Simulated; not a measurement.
# Ba2CuBrO2, a composed functional: a self-consistent calculation at fixed positions

Program: an electronic-structure code (development build), plane waves with its own PAW datasets. The cell is strained, with displaced atoms. It was generated, and needn't be a real material.

## Input

Lengths are in Å, energies in eV and positions fractional. Keys for the starting density, mixing and convergence are left out.

```yaml
crystal:
  lattice:
    - [4.195016, 0.055096, -0.005846]
    - [-2.049794, 3.678882, 0.012038]
    - [-2.094993, 1.232037, 9.77073]
  atoms:
    - { symbol: Ba, position: [0.750745, 0.257159, 0.246447], spin: 0.0 }
    - { symbol: Ba, position: [0.254986, 0.765745, 0.757234], spin: 0.0 }
    - { symbol: Cu, position: [0.50311, 0.49572, 0.501907], spin: 1.0 }
    - { symbol: Br, position: [0.999557, 0.001962, 0.997407], spin: 0.0 }
    - { symbol: O, position: [0.424682, 0.550073, 0.311566], spin: 0.0 }
    - { symbol: O, position: [0.560248, 0.446885, 0.679934], spin: 0.0 }
kpoints:
  mp_grid: { grid: [3, 3, 1], shift: [0, 0, 0] }
magnetization:
  spin_polarized: true
scf:
  occupations: { method: fermi_dirac }
hamiltonian:
  pseudopotentials: { kind: paw }
  xc: { exchange: pbe, correlation: pbe, exx: { coeff: 0.406 } }
basis:
  ecutwfc: 420
```

## Result

The hybrid ran on the mesh above. Its free energy and density were then corrected to a 5×5×2 mesh, by adding the change that a PBE run showed between the two meshes.

- Free energy: -22463.6835 eV per cell, -3743.9473 eV per atom (its zero depends on the PAW datasets)
- Valence electrons: 58
- k-points at the start of the run: 5
- Spin: collinear, with every site's spin moment under 0.01 μB

Electrons near each atom are the smooth valence density's integral over a sphere (radii in Å: Ba 1.40, Cu 1.40, Br 1.40, O 0.95). The spheres may overlap, only waves up to 11 Å⁻¹ are summed, and the values aren't ionic charges.

| Atom | Electrons |
|---|---|
| Ba 1 | 7.40 |
| Ba 2 | 7.38 |
| Cu 3 | 19.30 |
| Br 4 | 6.17 |
| O 5 | 5.72 |
| O 6 | 5.76 |

Long-wave Fourier components of the smooth valence density, as its integral over the cell times exp(-iG·r), in electrons:

| h k l | d, Å | Re | Im |
|---|---|---|---|
| 0 0 1 | 9.765 | -16.1 | 0.18 |
| 0 0 2 | 4.882 | 1.83 | -0.35 |
| 0 1 0 | 3.674 | -21.4 | -0.59 |
| 1 0 0 | 3.662 | -21.4 | -0.12 |
| 0 1 1 | 3.596 | 17.3 | 1.26 |
| 1 -1 -1 | 3.585 | -21.7 | 0.40 |
| 1 0 -1 | 3.579 | 18.0 | 0.03 |
| 1 -1 0 | 3.501 | 17.7 | -0.85 |
| 0 1 -1 | 3.300 | 27.6 | -0.01 |
| 1 0 1 | 3.296 | 26.5 | -0.65 |
| 0 0 3 | 3.255 | -3.39 | 1.50 |
| 1 -1 -2 | 3.244 | 26.3 | 0.19 |
| 0 1 2 | 3.139 | -8.53 | 0.34 |
| 1 0 -2 | 3.123 | -9.13 | -0.18 |

This state isn't known to be the ground state.
